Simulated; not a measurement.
# Ga2Te4Zn2, PBE0: a self-consistent calculation at fixed positions

Program: an electronic-structure code (development build), plane waves with its own PAW datasets. The cell is a known structure type with other elements put in, then strained and with its atoms displaced. It was generated, and needn't be a real material.

## Input

Lengths are in Å, energies in eV and positions fractional. Keys for the starting density, mixing and convergence are left out.

```yaml
crystal:
  lattice:
    - [0.037859, 0.03326, 6.600127]
    - [4.182371, -4.140412, 3.302887]
    - [4.024829, 4.020729, -3.256403]
  atoms:
    - { symbol: Ga, position: [0.743147, 0.498797, 0.498416] }
    - { symbol: Ga, position: [0.259422, 0.490872, 0.507713] }
    - { symbol: Te, position: [0.673984, 0.495278, 0.843708] }
    - { symbol: Te, position: [0.182664, 0.148815, 0.505774] }
    - { symbol: Te, position: [0.32096, 0.499898, 0.147918] }
    - { symbol: Te, position: [0.818254, 0.849757, 0.514096] }
    - { symbol: Zn, position: [0.265182, 0.990952, 0.002405] }
    - { symbol: Zn, position: [0.749275, 0.002824, 0.005243] }
kpoints:
  mp_grid: { grid: [2, 2, 2], shift: [0, 0, 0] }
magnetization:
  spin_polarized: false
scf:
  occupations: { method: fermi_dirac, width: 0.0142 }
hamiltonian:
  pseudopotentials: { kind: paw }
  xc: pbe0
basis:
  ecutwfc: 420
```

## Result

The hybrid ran on the mesh above. Its free energy and density were then corrected to a 4×3×3 mesh, by adding the change that a PBE run showed between the two meshes.

- Free energy: -42139.4426 eV per cell, -5267.4303 eV per atom (its zero depends on the PAW datasets)
- Valence electrons: 114
- k-points at the start of the run: 8
- Spin: not polarised

Electrons near each atom are the smooth valence density's integral over a sphere (radii in Å: Ga 1.40, Te 1.40, Zn 1.40). The spheres may overlap, only waves up to 11 Å⁻¹ are summed, and the values aren't ionic charges.

| Atom | Electrons |
|---|---|
| Ga 1 | 12.11 |
| Ga 2 | 12.09 |
| Te 3 | 14.16 |
| Te 4 | 14.10 |
| Te 5 | 14.12 |
| Te 6 | 14.08 |
| Zn 7 | 10.72 |
| Zn 8 | 10.74 |

Long-wave Fourier components of the smooth valence density, as its integral over the cell times exp(-iG·r), in electrons:

| h k l | d, Å | Re | Im |
|---|---|---|---|
| 0 1 0 | 5.883 | -12.9 | -0.66 |
| 0 0 1 | 5.714 | -13.0 | 2.02 |
| 1 1 0 | 5.172 | -0.51 | 0.38 |
| 1 0 0 | 5.165 | -3.04 | -0.14 |
| 1 1 -1 | 5.114 | 0.93 | 0.81 |
| 1 0 -1 | 5.113 | 1.53 | -0.69 |
| 0 1 1 | 4.102 | 12.6 | 0.46 |
| 0 1 -1 | 4.096 | 12.9 | 1.18 |
| 2 1 -1 | 3.300 | 4.06 | 1.81 |
| 1 2 0 | 3.243 | -29.0 | -0.54 |
| 1 -1 0 | 3.238 | 28.1 | -0.10 |
| 1 2 -1 | 3.227 | 28.5 | 1.52 |
| 1 -1 -1 | 3.227 | -31.7 | -0.73 |
| 1 1 1 | 3.198 | 27.8 | 0.57 |

This state isn't known to be the ground state.
